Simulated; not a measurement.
# Sb2Si4, PBE: a self-consistent calculation at fixed positions

Program: an electronic-structure code (development build), plane waves with its own PAW datasets. The cell is a known structure type with other elements put in, then strained and with its atoms displaced. It was generated, and needn't be a real material.

## Input

Lengths are in Å, energies in eV and positions fractional. Keys for the starting density, mixing and convergence are left out.

```yaml
crystal:
  lattice:
    - [4.405251, -0.001299, -0.017066]
    - [-2.203751, 3.760294, -0.028528]
    - [-0.027564, -0.069119, 6.964053]
  atoms:
    - { symbol: Sb, position: [0.017214, 0.006869, 0.493475] }
    - { symbol: Si, position: [0.650354, 0.341465, 0.205577] }
    - { symbol: Si, position: [0.688553, 0.314495, 0.781348] }
    - { symbol: Sb, position: [0.996263, 0.99604, 0.993353] }
    - { symbol: Si, position: [0.317456, 0.630654, 0.29824] }
    - { symbol: Si, position: [0.336021, 0.676473, 0.689589] }
kpoints:
  mp_grid: { grid: [5, 5, 3], shift: [0.5, 0.0, 0.0] }
magnetization:
  spin_polarized: false
scf:
  occupations: { method: fermi_dirac }
  lower_state_search: "off"
hamiltonian:
  pseudopotentials: { kind: paw }
  xc: pbe
basis:
  ecutwfc: 420
```

## Result

- Free energy: -15509.1349 eV per cell, -2584.8558 eV per atom (its zero depends on the PAW datasets)
- Energy extrapolated to zero smearing: -15509.0782 eV per cell
- Valence electrons: 46
- k-points at the start of the run: 38
- Spin: not polarised

Electrons near each atom are the smooth valence density's integral over a sphere (radii in Å: Sb 1.40, Si 1.40). The spheres may overlap, only waves up to 11 Å⁻¹ are summed, and the values aren't ionic charges.

| Atom | Electrons |
|---|---|
| Sb 1 | 13.11 |
| Si 2 | 3.22 |
| Si 3 | 3.23 |
| Sb 4 | 13.06 |
| Si 5 | 3.28 |
| Si 6 | 3.28 |

Long-wave Fourier components of the smooth valence density, as its integral over the cell times exp(-iG·r), in electrons:

| h k l | d, Å | Re | Im |
|---|---|---|---|
| 0 0 1 | 6.963 | -0.62 | -0.01 |
| 1 -1 0 | 3.802 | 17.4 | -0.47 |
| 1 0 0 | 3.800 | 17.5 | -0.95 |
| 0 1 0 | 3.759 | 17.2 | -0.41 |
| 0 0 2 | 3.481 | 14.7 | 1.23 |
| 1 0 -1 | 3.359 | 0.50 | 2.50 |
| 1 -1 1 | 3.341 | -0.03 | -1.43 |
| 0 1 -1 | 3.336 | 0.29 | -1.21 |
| 1 -1 -1 | 3.332 | 0.30 | -0.08 |
| 1 0 1 | 3.312 | -0.17 | 2.77 |
| 0 1 1 | 3.281 | 0.12 | -0.10 |
| 1 0 -2 | 2.589 | 16.3 | -2.22 |
| 0 1 -2 | 2.580 | 16.3 | -1.24 |
| 1 -1 2 | 2.572 | 16.2 | 0.85 |

This state isn't known to be the ground state.
